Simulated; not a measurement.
# O4Y, PBE: a self-consistent calculation at fixed positions

Program: an electronic-structure code (development build), plane waves with its own PAW datasets. The system is an isolated atom, molecule or cluster in a periodic box.

## Input

Lengths are in Å, energies in eV and positions fractional. Keys for the starting density, mixing and convergence are left out.

```yaml
crystal:
  lattice:
    - [11.934965, 0.0, 0.0]
    - [0.0, 13.126048, 0.0]
    - [0.0, 0.0, 11.928894]
  atoms:
    - { symbol: O, position: [0.389846238, 0.442677354, 0.590998386], spin: 0.2 }
    - { symbol: O, position: [0.610153762, 0.598272917, 0.391285734], spin: 0.2 }
    - { symbol: "Y", position: [0.531558725, 0.497012052, 0.501761005], spin: 0.2 }
    - { symbol: O, position: [0.536852992, 0.629844059, 0.608714266], spin: 0.2 }
    - { symbol: O, position: [0.595257549, 0.370155941, 0.419797692], spin: 0.2 }
kpoints:
  mp_grid: { grid: [1, 1, 1], shift: [0.0, 0.0, 0.0] }
magnetization:
  spin_polarized: true
scf:
  occupations: { method: gaussian, width: 0.1007 }
hamiltonian:
  pseudopotentials: { kind: paw }
  xc: pbe
basis:
  ecutwfc: 420
```

## Result

- Free energy: -6107.5040 eV per cell, -1221.5008 eV per atom (its zero depends on the PAW datasets)
- Energy extrapolated to zero smearing: -6107.5038 eV per cell
- Valence electrons: 35
- k-points at the start of the run: 1
- Spin: collinear
- Total spin moment of the cell: about 5.0 μB

Electrons near each atom are the smooth valence density's integral over a sphere (radii in Å: O 0.95, Y 1.40). The spheres may overlap, only waves up to 11 Å⁻¹ are summed, and the values aren't ionic charges. The spin moments are the program's own, from other spheres that don't overlap.

| Atom | Electrons | Spin moment, μB |
|---|---|---|
| O 1 | 5.29 | 1.09 |
| O 2 | 5.29 | 1.11 |
| Y 3 | 9.26 | 0.01 |
| O 4 | 5.26 | 1.20 |
| O 5 | 5.32 | 1.04 |

Long-wave Fourier components of the smooth valence density, as its integral over the cell times exp(-iG·r), in electrons:

| h k l | d, Å | Re | Im |
|---|---|---|---|
| 0 1 0 | 13.126 | -28.7 | 1.19 |
| 1 0 0 | 11.935 | -29.7 | 6.71 |
| 0 0 1 | 11.929 | -29.4 | 0.44 |
| 1 1 0 | 8.830 | 22.3 | -6.09 |
| 1 -1 0 | 8.830 | 26.5 | -3.10 |
| 0 1 1 | 8.828 | 22.9 | -0.95 |
| 0 1 -1 | 8.828 | 25.9 | 0.34 |
| 1 0 1 | 8.437 | 30.4 | -6.50 |
| 1 0 -1 | 8.437 | 19.9 | -4.59 |
| 1 1 1 | 7.097 | -22.0 | 4.29 |
| 1 1 -1 | 7.097 | -16.9 | 4.71 |
| 1 -1 1 | 7.097 | -28.4 | 5.22 |
| 1 -1 -1 | 7.097 | -16.1 | 1.14 |
| 0 2 0 | 6.563 | 14.1 | -1.30 |

This state isn't known to be the ground state.
